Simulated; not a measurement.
# AsAl2In2C, r2SCAN: a self-consistent calculation at fixed positions

Program: an electronic-structure code (development build), plane waves with its own PAW datasets. The cell is a crystal's, with a point defect. It was generated, and needn't be a real material.

## Input

Lengths are in Å, energies in eV and positions fractional. Keys for the starting density, mixing and convergence are left out.

```yaml
crystal:
  lattice:
    - [4.489594, 0.061849, 0.012906]
    - [-2.191234, 3.899917, 0.004393]
    - [0.020285, 0.019684, 7.131602]
  atoms:
    - { symbol: As, position: [0.980225, 0.977851, 0.993634] }
    - { symbol: Al, position: [0.342016, 0.670313, 0.649217] }
    - { symbol: Al, position: [0.693542, 0.367183, 0.363744] }
    - { symbol: In, position: [0.37795, 0.679626, 0.265191] }
    - { symbol: In, position: [0.673562, 0.319639, 0.735519] }
    - { symbol: C, position: [0.022173, 0.884684, 0.49914] }
kpoints:
  mp_grid: { grid: [5, 5, 3], shift: [0.0, 0.5, 0.5] }
magnetization:
  spin_polarized: false
scf:
  occupations: { method: fermi_dirac }
  lower_state_search: "off"
hamiltonian:
  pseudopotentials: { kind: paw }
  xc: r2scan
total_charge: -1
basis:
  ecutwfc: 500
```

## Result

- Free energy: -17406.0832 eV per cell, -2901.0139 eV per atom (its zero depends on the PAW datasets)
- Energy extrapolated to zero smearing: -17406.0301 eV per cell
- Valence electrons: 52
- k-points at the start of the run: 38
- Spin: not polarised

Electrons near each atom are the smooth valence density's integral over a sphere (radii in Å: As 1.40, Al 1.40, In 1.40, C 1.06). The spheres may overlap, only waves up to 11 Å⁻¹ are summed, and the values aren't ionic charges.

| Atom | Electrons |
|---|---|
| As 1 | 13.82 |
| Al 2 | 2.12 |
| Al 3 | 2.17 |
| In 4 | 11.62 |
| In 5 | 11.64 |
| C 6 | 3.33 |

Long-wave Fourier components of the smooth valence density, as its integral over the cell times exp(-iG·r), in electrons:

| h k l | d, Å | Re | Im |
|---|---|---|---|
| 0 0 1 | 7.131 | 5.22 | 0.65 |
| 1 0 0 | 3.944 | 2.64 | 2.94 |
| 0 1 0 | 3.930 | 4.71 | 3.68 |
| 1 -1 0 | 3.852 | 4.14 | -1.00 |
| 0 0 2 | 3.566 | -3.52 | 1.02 |
| 1 0 1 | 3.463 | -2.65 | 3.97 |
| 0 1 1 | 3.450 | 24.2 | 0.25 |
| 1 0 -1 | 3.440 | 21.8 | -0.94 |
| 0 1 -1 | 3.434 | -4.08 | -0.89 |
| 1 -1 1 | 3.393 | 23.7 | -0.27 |
| 1 -1 -1 | 3.386 | -3.16 | 3.77 |
| 1 0 2 | 2.655 | 20.4 | 0.04 |
| 0 1 2 | 2.648 | 14.0 | 3.21 |
| 1 0 -2 | 2.635 | 17.2 | -0.81 |

This state isn't known to be the ground state.
